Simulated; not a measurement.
# Dy4Al4Ge4, PBE +U: a self-consistent calculation at fixed positions

Program: an electronic-structure code (development build), plane waves with its own PAW datasets. The cell is a known structure type with other elements put in, at an estimated volume. It was generated, and needn't be a real material.

## Input

Lengths are in Å, energies in eV and positions fractional. Keys for the starting density, mixing and convergence are left out.

```yaml
crystal:
  lattice:
    - [0.0, 4.21834435, 0.0]
    - [4.21834435, 0.0, 0.0]
    - [4.21834435, 4.21834435, -14.52033137]
  atoms:
    - { symbol: Dy, position: [0.5829, 0.5829, 0.4171], spin: 5.0 }
    - { symbol: Dy, position: [0.5829, 0.5829, 0.9171], spin: -5.0 }
    - { symbol: Dy, position: [0.3329, 0.8329, 0.1671], spin: 5.0 }
    - { symbol: Dy, position: [0.3329, 0.8329, 0.6671], spin: -5.0 }
    - { symbol: Al, position: [0.1686, 0.1686, 0.3314] }
    - { symbol: Al, position: [0.1686, 0.1686, 0.8314] }
    - { symbol: Al, position: [0.9186, 0.4186, 0.0814] }
    - { symbol: Al, position: [0.9186, 0.4186, 0.5814] }
    - { symbol: Ge, position: [0.0, 0.0, 0.0] }
    - { symbol: Ge, position: [0.0, 0.0, 0.5] }
    - { symbol: Ge, position: [0.75, 0.25, 0.25] }
    - { symbol: Ge, position: [0.75, 0.25, 0.75] }
kpoints:
  mp_grid: { grid: [5, 5, 2], shift: [0.5, 0.5, 0.5] }
magnetization:
  spin_polarized: true
scf:
  occupations: { method: fermi_dirac }
hamiltonian:
  pseudopotentials: { kind: paw }
  xc: pbe
  hubbard:
    projectors: all-electron-ortho-atomic
    sites: [{ species: Dy, l: f, u_eff: 4.51 }]
basis:
  ecutwfc: 420
```

## Result

- Free energy: -61755.9671 eV per cell, -5146.3306 eV per atom (its zero depends on the PAW datasets)
- Energy extrapolated to zero smearing: -61755.8592 eV per cell
- Valence electrons: 148
- k-points at the start of the run: 25 (the crystal's symmetry wasn't imposed)
- Spin: collinear
- Total spin moment of the cell: about 0.0 μB

Electrons near each atom are the smooth valence density's integral over a sphere (radii in Å: Dy 1.40, Al 1.40, Ge 1.40). The spheres may overlap, only waves up to 11 Å⁻¹ are summed, and the values aren't ionic charges. The spin moments are the program's own, from other spheres that don't overlap.

| Atom | Electrons | Spin moment, μB |
|---|---|---|
| Dy 1 | 17.71 | 4.95 |
| Dy 2 | 17.71 | -4.95 |
| Dy 3 | 17.71 | 4.96 |
| Dy 4 | 17.71 | -4.96 |
| Al 5 | 2.33 | -0.01 |
| Al 6 | 2.33 | 0.01 |
| Al 7 | 2.33 | 0.00 |
| Al 8 | 2.33 | 0.00 |
| Ge 9 | 13.25 | 0.00 |
| Ge 10 | 13.25 | 0.00 |
| Ge 11 | 13.25 | -0.01 |
| Ge 12 | 13.25 | 0.01 |

Long-wave Fourier components of the smooth valence density, as the integral over the cell of the density times exp(-iG·r), in electrons:

| h k l | d, Å | Re | Im |
|---|---|---|---|
| 0 1 0 | 4.051 | 10.4 | 15.1 |
| 0 1 2 | 4.051 | 10.4 | -15.1 |
| 1 0 0 | 4.051 | -15.1 | 10.4 |
| 1 0 2 | 4.051 | -15.1 | -10.4 |
| 0 0 4 | 3.630 | 13.4 | 45.6 |
| 0 1 4 | 3.180 | -7.31 | -44.4 |
| 0 1 -2 | 3.180 | -7.33 | 44.4 |
| 1 0 4 | 3.180 | 44.4 | -7.33 |
| 1 0 -2 | 3.180 | 44.4 | 7.33 |
| 1 1 0 | 2.759 | 59.9 | -41.4 |
| 1 1 4 | 2.759 | 59.9 | 41.4 |
| 1 -1 2 | 2.759 | 59.9 | 41.4 |
| 1 -1 -2 | 2.759 | 59.9 | -41.4 |
| 0 1 6 | 2.392 | 45.3 | 23.9 |

A later search on this cell and these settings reached a lower state, so the state above isn't the ground state. An open f shell has many self-consistent states, and a run often ends in a higher one.
